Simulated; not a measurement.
# O6Cl2Co2Sr4, a composed functional: a self-consistent calculation at fixed positions

Program: an electronic-structure code (development build), plane waves with its own PAW datasets. The cell is a slab in vacuum. It was generated, and needn't be a real material.

## Input

Lengths are in Å, energies in eV and positions fractional. Keys for the starting density, mixing and convergence are left out.

```yaml
crystal:
  lattice:
    - [3.847368, 0.0, 0.0]
    - [0.004972, -3.838741, 0.0]
    - [0.0, 0.0, 28.82685124]
  atoms:
    - { symbol: O, position: [0.750556, 0.281303, 0.61828251] }
    - { symbol: O, position: [0.285754, 0.764182, 0.61301109] }
    - { symbol: O, position: [0.277898, 0.733611, 0.39669027] }
    - { symbol: O, position: [0.768576, 0.230276, 0.39291179] }
    - { symbol: Cl, position: [0.236773, 0.285707, 0.70513602] }
    - { symbol: Cl, position: [0.754075, 0.741127, 0.29486398] }
    - { symbol: Co, position: [0.274723, 0.258012, 0.60421544] }
    - { symbol: Co, position: [0.733485, 0.720354, 0.39947799] }
    - { symbol: Sr, position: [0.841189, 0.730397, 0.5477047] }
    - { symbol: Sr, position: [0.268793, 0.279213, 0.45166284] }
    - { symbol: O, position: [0.275833, 0.264545, 0.54101997] }
    - { symbol: O, position: [0.789266, 0.807761, 0.46543947] }
    - { symbol: Sr, position: [0.797361, 0.72806, 0.6696078] }
    - { symbol: Sr, position: [0.251115, 0.213708, 0.32870383] }
kpoints:
  mp_grid: { grid: [5, 5, 1], shift: [0.0, 0.0, 0.0] }
magnetization:
  spin_polarized: false
scf:
  occupations: { method: fermi_dirac }
  lower_state_search: "off"
hamiltonian:
  pseudopotentials: { kind: paw }
  xc: { exchange: { rpw86: 0.41, b88: 0.59 }, correlation: pbe }
efield:
  axis: 3
  dipole_correction: true
basis:
  ecutwfc: 420
```

## Result

- Free energy: -30164.6813 eV per cell, -2154.6201 eV per atom (its zero depends on the PAW datasets)
- Energy extrapolated to zero smearing: -30164.5837 eV per cell
- Valence electrons: 124
- k-points at the start of the run: 13
- Spin: not polarised

Electrons near each atom are the smooth valence density's integral over a sphere (radii in Å: O 0.95, Cl 1.28, Co 1.39, Sr 1.40). The spheres may overlap, only waves up to 11 Å⁻¹ are summed, and the values aren't ionic charges.

| Atom | Electrons |
|---|---|
| O 1 | 5.70 |
| O 2 | 5.69 |
| O 3 | 5.74 |
| O 4 | 5.68 |
| Cl 5 | 6.31 |
| Cl 6 | 6.30 |
| Co 7 | 17.53 |
| Co 8 | 17.62 |
| Sr 9 | 8.15 |
| Sr 10 | 8.18 |
| O 11 | 5.66 |
| O 12 | 5.61 |
| Sr 13 | 8.24 |
| Sr 14 | 8.07 |

Long-wave Fourier components of the smooth valence density, as its integral over the cell times exp(-iG·r), in electrons:

| h k l | d, Å | Re | Im |
|---|---|---|---|
| 0 0 1 | 28.827 | -89.4 | 1.09 |
| 0 0 2 | 14.413 | 18.3 | -0.97 |
| 0 0 3 | 9.609 | 30.7 | -0.85 |
| 0 0 4 | 7.207 | -37.1 | 3.53 |
| 0 0 5 | 5.765 | 25.8 | -5.13 |
| 0 0 6 | 4.804 | -19.9 | 3.92 |
| 0 0 7 | 4.118 | 15.0 | 0.10 |
| 1 0 0 | 3.847 | 0.24 | -0.91 |
| 0 1 0 | 3.839 | -4.94 | -0.10 |
| 1 0 1 | 3.813 | 14.3 | 2.24 |
| 1 0 -1 | 3.813 | -14.1 | -0.78 |
| 0 1 1 | 3.805 | 17.2 | -2.67 |
| 0 1 -1 | 3.805 | -10.3 | 2.18 |
| 1 0 2 | 3.717 | -19.7 | -1.72 |

This state isn't known to be the ground state.
